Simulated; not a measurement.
# TaSb6K2, r2SCAN: a self-consistent calculation at fixed positions

Program: an electronic-structure code (development build), plane waves with its own PAW datasets. The cell is a known structure type with other elements put in, at an estimated volume. It was generated, and needn't be a real material.

## Input

Lengths are in Å, energies in eV and positions fractional. Keys for the starting density, mixing and convergence are left out.

```yaml
crystal:
  lattice:
    - [0.0, 5.039571, 5.039571]
    - [5.039571, 0.0, 5.039571]
    - [5.039571, 5.039571, 0.0]
  atoms:
    - { symbol: Ta, position: [0.0, 0.0, 0.0] }
    - { symbol: Sb, position: [0.7601, 0.2399, 0.7601] }
    - { symbol: Sb, position: [0.7601, 0.2399, 0.2399] }
    - { symbol: Sb, position: [0.2399, 0.7601, 0.2399] }
    - { symbol: Sb, position: [0.2399, 0.7601, 0.7601] }
    - { symbol: Sb, position: [0.7601, 0.7601, 0.2399] }
    - { symbol: Sb, position: [0.2399, 0.2399, 0.7601] }
    - { symbol: K, position: [0.75, 0.75, 0.75] }
    - { symbol: K, position: [0.25, 0.25, 0.25] }
kpoints:
  mp_grid: { grid: [3, 3, 3], shift: [0.0, 0.0, 0.0] }
magnetization:
  spin_polarized: false
scf:
  occupations: { method: fermi_dirac }
  lower_state_search: "off"
hamiltonian:
  pseudopotentials: { kind: paw }
  xc: r2scan
basis:
  ecutwfc: 500
```

## Result

- Free energy: -52019.4359 eV per cell, -5779.9373 eV per atom (its zero depends on the PAW datasets)
- Energy extrapolated to zero smearing: -52019.3758 eV per cell
- Valence electrons: 121
- k-points at the start of the run: 4
- Spin: not polarised

Electrons near each atom are the smooth valence density's integral over a sphere (radii in Å: Ta 1.40, Sb 1.40, K 1.40). The spheres may overlap, only waves up to 11 Å⁻¹ are summed, and the values aren't ionic charges.

| Atom | Electrons |
|---|---|
| Ta 1 | 12.42 |
| Sb 2 | 13.21 |
| Sb 3 | 13.21 |
| Sb 4 | 13.21 |
| Sb 5 | 13.21 |
| Sb 6 | 13.21 |
| Sb 7 | 13.21 |
| K 8 | 7.88 |
| K 9 | 7.88 |

Long-wave Fourier components of the smooth valence density, as its integral over the cell times exp(-iG·r), in electrons:

| h k l | d, Å | Re | Im |
|---|---|---|---|
| 0 0 1 | 5.819 | 15.5 | 0.00 |
| 0 1 0 | 5.819 | 15.5 | 0.00 |
| 1 0 0 | 5.819 | 15.5 | 0.00 |
| 1 1 1 | 5.819 | 15.5 | 0.00 |
| 0 1 1 | 5.040 | 20.6 | 0.00 |
| 1 0 1 | 5.040 | 20.6 | 0.00 |
| 1 1 0 | 5.040 | 20.6 | 0.00 |
| 0 1 -1 | 3.563 | -0.29 | 0.00 |
| 1 0 -1 | 3.563 | -0.29 | 0.00 |
| 1 1 2 | 3.563 | -0.29 | 0.00 |
| 1 2 1 | 3.563 | -0.29 | 0.00 |
| 1 -1 0 | 3.563 | -0.29 | 0.00 |
| 2 1 1 | 3.563 | -0.29 | 0.00 |
| 0 1 2 | 3.039 | 5.67 | 0.00 |

This state isn't known to be the ground state.
